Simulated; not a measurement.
# Na2Rh2Rb4F12, r2SCAN: a self-consistent calculation at fixed positions

Program: an electronic-structure code (development build), plane waves with its own PAW datasets. The cell is strained, with displaced atoms. It was generated, and needn't be a real material.

## Input

Lengths are in Å, energies in eV and positions fractional. Keys for the starting density, mixing and convergence are left out.

```yaml
crystal:
  lattice:
    - [-4.492508, -0.02217, 4.471891]
    - [4.294, 0.193701, 4.273383]
    - [0.215872, 8.405675, 0.171531]
  atoms:
    - { symbol: Na, position: [0.997909, 0.995663, 0.504772] }
    - { symbol: Na, position: [0.52506, 0.510398, 0.00294] }
    - { symbol: Rh, position: [0.013803, 0.970096, 0.007038] }
    - { symbol: Rh, position: [0.502868, 0.530856, 0.500369] }
    - { symbol: Rb, position: [0.012519, 0.498678, 0.258831] }
    - { symbol: Rb, position: [0.506802, 0.992338, 0.75241] }
    - { symbol: Rb, position: [0.993331, 0.513314, 0.73501] }
    - { symbol: Rb, position: [0.482362, 0.001268, 0.253397] }
    - { symbol: F, position: [0.278067, 0.752803, 0.493394] }
    - { symbol: F, position: [0.768554, 0.245051, 0.008366] }
    - { symbol: F, position: [0.988201, 0.993351, 0.235076] }
    - { symbol: F, position: [0.500604, 0.541546, 0.749657] }
    - { symbol: F, position: [0.245324, 0.758177, 0.995685] }
    - { symbol: F, position: [0.723621, 0.27385, 0.507144] }
    - { symbol: F, position: [0.985695, 0.02488, 0.770705] }
    - { symbol: F, position: [0.513398, 0.476521, 0.238564] }
    - { symbol: F, position: [0.207377, 0.245926, 0.994358] }
    - { symbol: F, position: [0.720061, 0.745338, 0.502305] }
    - { symbol: F, position: [0.283709, 0.284107, 0.508789] }
    - { symbol: F, position: [0.77016, 0.785114, 0.00604] }
kpoints:
  mp_grid: { grid: [3, 3, 2], shift: [0.5, 0.5, 0.0] }
magnetization:
  spin_polarized: false
scf:
  occupations: { method: methfessel_paxton, width: 0.0546 }
  lower_state_search: "off"
hamiltonian:
  pseudopotentials: { kind: paw }
  xc: r2scan
basis:
  ecutwfc: 500
```

## Result

- Free energy: -38652.8359 eV per cell, -1932.6418 eV per atom (its zero depends on the PAW datasets)
- Energy extrapolated to zero smearing: -38652.8359 eV per cell
- Valence electrons: 172
- k-points at the start of the run: 10
- Spin: not polarised

Electrons near each atom are the smooth valence density's integral over a sphere (radii in Å: Na 1.40, Rh 1.40, Rb 1.40, F 0.96). The spheres may overlap, only waves up to 11 Å⁻¹ are summed, and the values aren't ionic charges.

| Atom | Electrons |
|---|---|
| Na 1 | 8.33 |
| Na 2 | 8.63 |
| Rh 3 | 16.51 |
| Rh 4 | 16.32 |
| Rb 5 | 7.45 |
| Rb 6 | 7.47 |
| Rb 7 | 7.46 |
| Rb 8 | 7.46 |
| F 9 | 6.74 |
| F 10 | 6.68 |
| F 11 | 6.75 |
| F 12 | 6.70 |
| F 13 | 6.73 |
| F 14 | 6.70 |
| F 15 | 6.73 |
| F 16 | 6.69 |
| F 17 | 6.70 |
| F 18 | 6.78 |
| F 19 | 6.71 |
| F 20 | 6.77 |

Long-wave Fourier components of the smooth valence density, as its integral over the cell times exp(-iG·r), in electrons:

| h k l | d, Å | Re | Im |
|---|---|---|---|
| 0 0 1 | 8.393 | 0.91 | -0.29 |
| 1 0 0 | 6.339 | -1.37 | 1.52 |
| 0 1 0 | 6.048 | -0.09 | 7.00 |
| 1 0 -1 | 5.075 | 21.5 | 0.40 |
| 0 1 1 | 5.064 | 16.9 | -0.76 |
| 1 0 1 | 5.041 | 20.0 | -0.49 |
| 0 1 -1 | 4.763 | 19.2 | -0.11 |
| 1 -1 0 | 4.385 | 41.8 | 2.02 |
| 1 1 0 | 4.366 | 43.3 | -3.93 |
| 0 0 2 | 4.196 | 42.8 | -3.71 |
| 1 -1 -1 | 3.972 | 6.25 | -3.50 |
| 1 1 1 | 3.941 | 5.49 | 0.30 |
| 1 1 -1 | 3.809 | 0.04 | 2.63 |
| 1 -1 1 | 3.807 | -2.39 | -3.58 |

This state isn't known to be the ground state.
